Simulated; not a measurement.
# Pt2CdSr2, HSE06: a self-consistent calculation at fixed positions

Program: an electronic-structure code (development build), plane waves with its own PAW datasets. The cell is strained, with displaced atoms. It was generated, and needn't be a real material.

## Input

Lengths are in Å, energies in eV and positions fractional. Keys for the starting density, mixing and convergence are left out.

```yaml
crystal:
  lattice:
    - [-2.302719, 3.052462, 4.66074]
    - [4.621677, -0.018462, 0.019986]
    - [2.278688, 3.007822, -4.643829]
  atoms:
    - { symbol: Pt, position: [0.725463, 0.510883, 0.722846] }
    - { symbol: Pt, position: [0.279178, 0.498045, 0.287047] }
    - { symbol: Cd, position: [0.002742, 0.005696, 0.9929] }
    - { symbol: Sr, position: [0.6987, 0.200773, 0.293429] }
    - { symbol: Sr, position: [0.298474, 0.802032, 0.694111] }
kpoints:
  mp_grid: { grid: [2, 3, 2], shift: [0, 0, 0] }
magnetization:
  spin_polarized: false
scf:
  occupations: { method: fermi_dirac }
hamiltonian:
  pseudopotentials: { kind: paw }
  xc: hse06
basis:
  ecutwfc: 420
```

## Result

The hybrid ran on the mesh above. Its free energy and density were then corrected to a 4×4×4 mesh, by adding the change that a PBE run showed between the two meshes.

- Free energy: -40405.8862 eV per cell, -8081.1772 eV per atom (its zero depends on the PAW datasets)
- Valence electrons: 76
- k-points at the start of the run: 8
- Spin: not polarised

Electrons near each atom are the smooth valence density's integral over a sphere (radii in Å: Pt 1.40, Cd 1.40, Sr 1.40). The spheres may overlap, only waves up to 11 Å⁻¹ are summed, and the values aren't ionic charges.

| Atom | Electrons |
|---|---|
| Pt 1 | 16.96 |
| Pt 2 | 16.95 |
| Cd 3 | 18.78 |
| Sr 4 | 8.02 |
| Sr 5 | 8.03 |

Long-wave Fourier components of the smooth valence density, as its integral over the cell times exp(-iG·r), in electrons:

| h k l | d, Å | Re | Im |
|---|---|---|---|
| 1 0 0 | 5.094 | 7.63 | -0.27 |
| 0 0 1 | 5.068 | 6.64 | 0.79 |
| 1 0 -1 | 4.662 | 34.9 | -0.21 |
| 0 1 0 | 4.155 | -7.66 | 0.16 |
| 1 -1 -1 | 4.127 | -7.75 | -1.74 |
| 1 -1 0 | 3.689 | 9.05 | 0.15 |
| 0 1 1 | 3.661 | 7.83 | -0.45 |
| 1 0 1 | 3.030 | 2.41 | 1.76 |
| 0 1 -1 | 2.898 | 25.3 | -1.39 |
| 1 1 0 | 2.894 | 22.9 | -0.82 |
| 2 -1 -1 | 2.888 | 24.0 | -0.55 |
| 1 -1 -2 | 2.865 | 24.1 | -1.04 |
| 2 0 -1 | 2.772 | 16.7 | -1.15 |
| 1 0 -2 | 2.759 | 14.6 | -2.03 |

This state isn't known to be the ground state.
